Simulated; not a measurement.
# B4Ir4Ca2, r2SCAN: a self-consistent calculation at fixed positions

Program: an electronic-structure code (development build), plane waves with its own PAW datasets. The cell is strained, with displaced atoms. It was generated, and needn't be a real material.

## Input

Lengths are in Å, energies in eV and positions fractional. Keys for the starting density, mixing and convergence are left out.

```yaml
crystal:
  lattice:
    - [-0.023641, 4.597782, 2.894538]
    - [0.03458, -4.57712, 2.861992]
    - [5.37847, -0.044064, -2.868281]
  atoms:
    - { symbol: B, position: [0.318264, 0.680234, 0.00108] }
    - { symbol: B, position: [0.683236, 0.315459, 0.001619] }
    - { symbol: B, position: [0.437022, 0.562424, 0.494493] }
    - { symbol: B, position: [0.062579, 0.923772, 0.497178] }
    - { symbol: Ir, position: [0.367319, 0.366316, 0.741766] }
    - { symbol: Ir, position: [0.633425, 0.634705, 0.253033] }
    - { symbol: Ir, position: [0.379579, 0.873045, 0.760048] }
    - { symbol: Ir, position: [0.11551, 0.610612, 0.233643] }
    - { symbol: Ca, position: [0.995819, 0.002531, 0.0006] }
    - { symbol: Ca, position: [0.746517, 0.247232, 0.4924] }
kpoints:
  mp_grid: { grid: [4, 4, 4], shift: [0.5, 0.0, 0.5] }
magnetization:
  spin_polarized: false
scf:
  occupations: { method: fermi_dirac, width: 0.1072 }
  lower_state_search: "off"
hamiltonian:
  pseudopotentials: { kind: paw }
  xc: r2scan
basis:
  ecutwfc: 500
```

## Result

- Free energy: -52071.9669 eV per cell, -5207.1967 eV per atom (its zero depends on the PAW datasets)
- Energy extrapolated to zero smearing: -52071.9332 eV per cell
- Valence electrons: 100
- k-points at the start of the run: 32
- Spin: not polarised

Electrons near each atom are the smooth valence density's integral over a sphere (radii in Å: B 1.15, Ir 1.40, Ca 1.40). The spheres may overlap, only waves up to 11 Å⁻¹ are summed, and the values aren't ionic charges.

| Atom | Electrons |
|---|---|
| B 1 | 3.35 |
| B 2 | 3.28 |
| B 3 | 3.17 |
| B 4 | 3.24 |
| Ir 5 | 16.51 |
| Ir 6 | 16.59 |
| Ir 7 | 16.52 |
| Ir 8 | 16.56 |
| Ca 9 | 8.51 |
| Ca 10 | 8.49 |

Long-wave Fourier components of the smooth valence density, as the integral over the cell of the density times exp(-iG·r), in electrons:

| h k l | d, Å | Re | Im |
|---|---|---|---|
| 0 0 1 | 5.384 | 1.38 | -0.53 |
| 1 -1 0 | 4.587 | 0.06 | 1.21 |
| 1 0 -1 | 4.460 | -13.5 | 12.8 |
| 1 0 0 | 4.448 | -12.0 | -11.9 |
| 0 1 0 | 4.447 | -12.8 | 12.2 |
| 0 1 -1 | 4.413 | -12.6 | -12.0 |
| 1 -1 -1 | 3.514 | 5.09 | 0.33 |
| 1 -1 1 | 3.470 | 5.20 | 0.69 |
| 0 1 1 | 2.901 | 17.9 | 19.7 |
| 1 0 -2 | 2.899 | 19.0 | 19.4 |
| 1 0 1 | 2.889 | 20.0 | -19.3 |
| 1 1 -1 | 2.878 | -0.02 | -1.21 |
| 0 1 -2 | 2.874 | 17.9 | -20.0 |
| 0 0 2 | 2.692 | -20.3 | -0.73 |

This state isn't known to be the ground state.
